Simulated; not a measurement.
# PrCu3, r2SCAN: a self-consistent calculation at fixed positions

Program: an electronic-structure code (development build), plane waves with its own PAW datasets. The cell is a known structure type with other elements put in, at an estimated volume. It was generated, and needn't be a real material.

## Input

Lengths are in Å, energies in eV and positions fractional. Keys for the starting density, mixing and convergence are left out.

```yaml
crystal:
  lattice:
    - [4.08902799, 0.0, 0.0]
    - [0.0, 4.08902799, 0.0]
    - [0.0, 0.0, 4.08902799]
  atoms:
    - { symbol: Pr, position: [0.0, 0.0, 0.0] }
    - { symbol: Cu, position: [0.0, 0.5, 0.5] }
    - { symbol: Cu, position: [0.5, 0.0, 0.5] }
    - { symbol: Cu, position: [0.5, 0.5, 0.0] }
kpoints:
  mp_grid: { grid: [5, 5, 5], shift: [0.5, 0.5, 0.5] }
magnetization:
  spin_polarized: false
scf:
  occupations: { method: fermi_dirac, width: 0.1135 }
hamiltonian:
  pseudopotentials: { kind: paw }
  xc: r2scan
basis:
  ecutwfc: 500
```

## Result

- Free energy: -26839.9956 eV per cell, -6709.9989 eV per atom (its zero depends on the PAW datasets)
- Energy extrapolated to zero smearing: -26839.7702 eV per cell
- Valence electrons: 70
- k-points at the start of the run: 63 (the crystal's symmetry wasn't imposed)
- Spin: not polarised

Electrons near each atom are the smooth valence density's integral over a sphere (radii in Å: Pr 1.40, Cu 1.40). The spheres may overlap, only waves up to 11 Å⁻¹ are summed, and the values aren't ionic charges.

| Atom | Electrons |
|---|---|
| Pr 1 | 10.51 |
| Cu 2 | 18.47 |
| Cu 3 | 18.47 |
| Cu 4 | 18.47 |

Long-wave Fourier components of the smooth valence density, as its integral over the cell times exp(-iG·r), in electrons:

| h k l | d, Å | Re | Im |
|---|---|---|---|
| 0 0 1 | 4.089 | -8.42 | 0.00 |
| 0 1 0 | 4.089 | -8.42 | 0.00 |
| 1 0 0 | 4.089 | -8.42 | 0.00 |
| 0 1 1 | 2.891 | -9.04 | 0.00 |
| 0 1 -1 | 2.891 | -9.04 | 0.00 |
| 1 0 1 | 2.891 | -9.04 | 0.00 |
| 1 0 -1 | 2.891 | -9.04 | 0.00 |
| 1 1 0 | 2.891 | -9.04 | 0.00 |
| 1 -1 0 | 2.891 | -9.04 | 0.00 |
| 1 1 1 | 2.361 | 42.0 | 0.00 |
| 1 1 -1 | 2.361 | 42.0 | 0.00 |
| 1 -1 1 | 2.361 | 42.0 | 0.00 |
| 1 -1 -1 | 2.361 | 42.0 | 0.00 |
| 0 0 2 | 2.045 | 37.2 | 0.00 |

This state isn't known to be the ground state.
